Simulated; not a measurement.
# P2Sr2Ag2, a composed functional: a self-consistent calculation at fixed positions

Program: an electronic-structure code (development build), plane waves with its own PAW datasets. The cell matches entry 7209350 of the Crystallography Open Database, at 1.010 times its volume per atom.

## Input

Lengths are in Å, energies in eV and positions fractional. Keys for the starting density, mixing and convergence are left out.

```yaml
crystal:
  lattice:
    - [4.42284706, 0.0, 0.0]
    - [-2.21142353, 3.83030192, 0.0]
    - [0.0, 0.0, 8.25584742]
  atoms:
    - { symbol: P, position: [0.3333, 0.6667, 0.25] }
    - { symbol: P, position: [0.6666, 0.3333, 0.75] }
    - { symbol: Sr, position: [0.0, 0.0, 0.0] }
    - { symbol: Sr, position: [0.0, 0.0, 0.5] }
    - { symbol: Ag, position: [0.3333, 0.6667, 0.75] }
    - { symbol: Ag, position: [0.6666, 0.3333, 0.25] }
kpoints:
  mp_grid: { grid: [5, 5, 2], shift: [0.0, 0.0, 0.0] }
magnetization:
  spin_polarized: false
scf:
  occupations: { method: fermi_dirac }
  lower_state_search: "off"
hamiltonian:
  pseudopotentials: { kind: paw }
  xc: { exchange: r2scan, correlation: pbe }
basis:
  ecutwfc: 500
```

## Result

- Free energy: -23840.3983 eV per cell, -3973.3997 eV per atom (its zero depends on the PAW datasets)
- Energy extrapolated to zero smearing: -23840.3970 eV per cell
- Valence electrons: 68
- k-points at the start of the run: 18
- Spin: not polarised

Electrons near each atom are the smooth valence density's integral over a sphere (radii in Å: P 1.39, Sr 1.40, Ag 1.40). The spheres may overlap, only waves up to 11 Å⁻¹ are summed, and the values aren't ionic charges.

| Atom | Electrons |
|---|---|
| P 1 | 4.57 |
| P 2 | 4.57 |
| Sr 3 | 8.02 |
| Sr 4 | 8.02 |
| Ag 5 | 18.20 |
| Ag 6 | 18.20 |

Long-wave Fourier components of the smooth valence density, as its integral over the cell times exp(-iG·r), in electrons:

| h k l | d, Å | Re | Im |
|---|---|---|---|
| 0 0 2 | 4.128 | -23.8 | 0.00 |
| 0 1 0 | 3.830 | -5.67 | 0.00 |
| 1 0 0 | 3.830 | -5.68 | -0.01 |
| 1 -1 0 | 3.830 | -5.68 | -0.01 |
| 0 1 1 | 3.475 | -19.8 | 0.00 |
| 0 1 -1 | 3.475 | 19.8 | 0.00 |
| 1 0 1 | 3.475 | 19.8 | 0.01 |
| 1 0 -1 | 3.475 | -19.8 | -0.01 |
| 1 -1 1 | 3.475 | -19.8 | -0.01 |
| 1 -1 -1 | 3.475 | 19.8 | 0.01 |
| 0 1 2 | 2.808 | 22.0 | 0.00 |
| 0 1 -2 | 2.808 | 22.0 | 0.00 |
| 1 0 2 | 2.808 | 22.0 | 0.00 |
| 1 0 -2 | 2.808 | 22.0 | 0.00 |

This state isn't known to be the ground state.
